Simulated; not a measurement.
# F6As2, a composed functional: a self-consistent calculation at fixed positions

Program: an electronic-structure code (development build), plane waves with its own PAW datasets. The cell is a known structure type with other elements put in, then strained and with its atoms displaced. It was generated, and needn't be a real material.

## Input

Lengths are in Å, energies in eV and positions fractional. Keys for the starting density, mixing and convergence are left out.

```yaml
crystal:
  lattice:
    - [5.744258, -0.050634, 0.125061]
    - [-2.915979, 4.858079, -0.071961]
    - [-2.782086, 1.627122, 4.61835]
  atoms:
    - { symbol: F, position: [0.79681, 0.697132, 0.810885] }
    - { symbol: F, position: [0.260335, 0.367491, 0.709178] }
    - { symbol: F, position: [0.717773, 0.232475, 0.747692] }
    - { symbol: F, position: [0.145533, 0.25258, 0.215148] }
    - { symbol: F, position: [0.764127, 0.718371, 0.294617] }
    - { symbol: F, position: [0.269712, 0.793372, 0.203987] }
    - { symbol: As, position: [0.025501, 0.015806, 0.005485] }
    - { symbol: As, position: [0.469141, 0.478568, 0.500233] }
kpoints:
  mp_grid: { grid: [4, 4, 4], shift: [0.0, 0.5, 0.0] }
magnetization:
  spin_polarized: false
scf:
  occupations: { method: fermi_dirac }
  lower_state_search: "off"
hamiltonian:
  pseudopotentials: { kind: paw }
  xc:
    exchange: { pbe: { weight: 1.0, kappa: 0.851, mu: 0.2751 } }
    correlation: pbesol
basis:
  ecutwfc: 420
```

## Result

- Free energy: -14668.3317 eV per cell, -1833.5415 eV per atom (its zero depends on the PAW datasets)
- Energy extrapolated to zero smearing: -14668.3317 eV per cell
- Valence electrons: 72
- k-points at the start of the run: 32
- Spin: not polarised

Electrons near each atom are the smooth valence density's integral over a sphere (radii in Å: F 0.96, As 1.40). The spheres may overlap, only waves up to 11 Å⁻¹ are summed, and the values aren't ionic charges.

| Atom | Electrons |
|---|---|
| F 1 | 6.68 |
| F 2 | 6.79 |
| F 3 | 6.68 |
| F 4 | 6.74 |
| F 5 | 6.70 |
| F 6 | 6.71 |
| As 7 | 14.03 |
| As 8 | 14.37 |

Long-wave Fourier components of the smooth valence density, as its integral over the cell times exp(-iG·r), in electrons:

| h k l | d, Å | Re | Im |
|---|---|---|---|
| 0 0 1 | 4.681 | 2.12 | -0.37 |
| 1 0 0 | 4.676 | 3.90 | -3.05 |
| 1 -1 -1 | 4.630 | -3.11 | -0.84 |
| 0 1 0 | 4.574 | -5.26 | -1.68 |
| 1 -1 0 | 4.137 | 31.1 | 0.80 |
| 0 1 1 | 3.974 | 33.9 | -3.33 |
| 1 0 -1 | 3.950 | 33.6 | 3.29 |
| 1 0 1 | 2.903 | 10.9 | -3.67 |
| 2 -1 -1 | 2.870 | 4.96 | 1.22 |
| 0 1 -1 | 2.845 | 10.7 | 7.18 |
| 1 -2 -1 | 2.831 | 6.46 | 3.67 |
| 1 -1 -2 | 2.816 | 8.21 | -5.55 |
| 1 1 0 | 2.788 | 9.43 | 0.08 |
| 2 -1 0 | 2.496 | 14.5 | -1.61 |

This state isn't known to be the ground state.
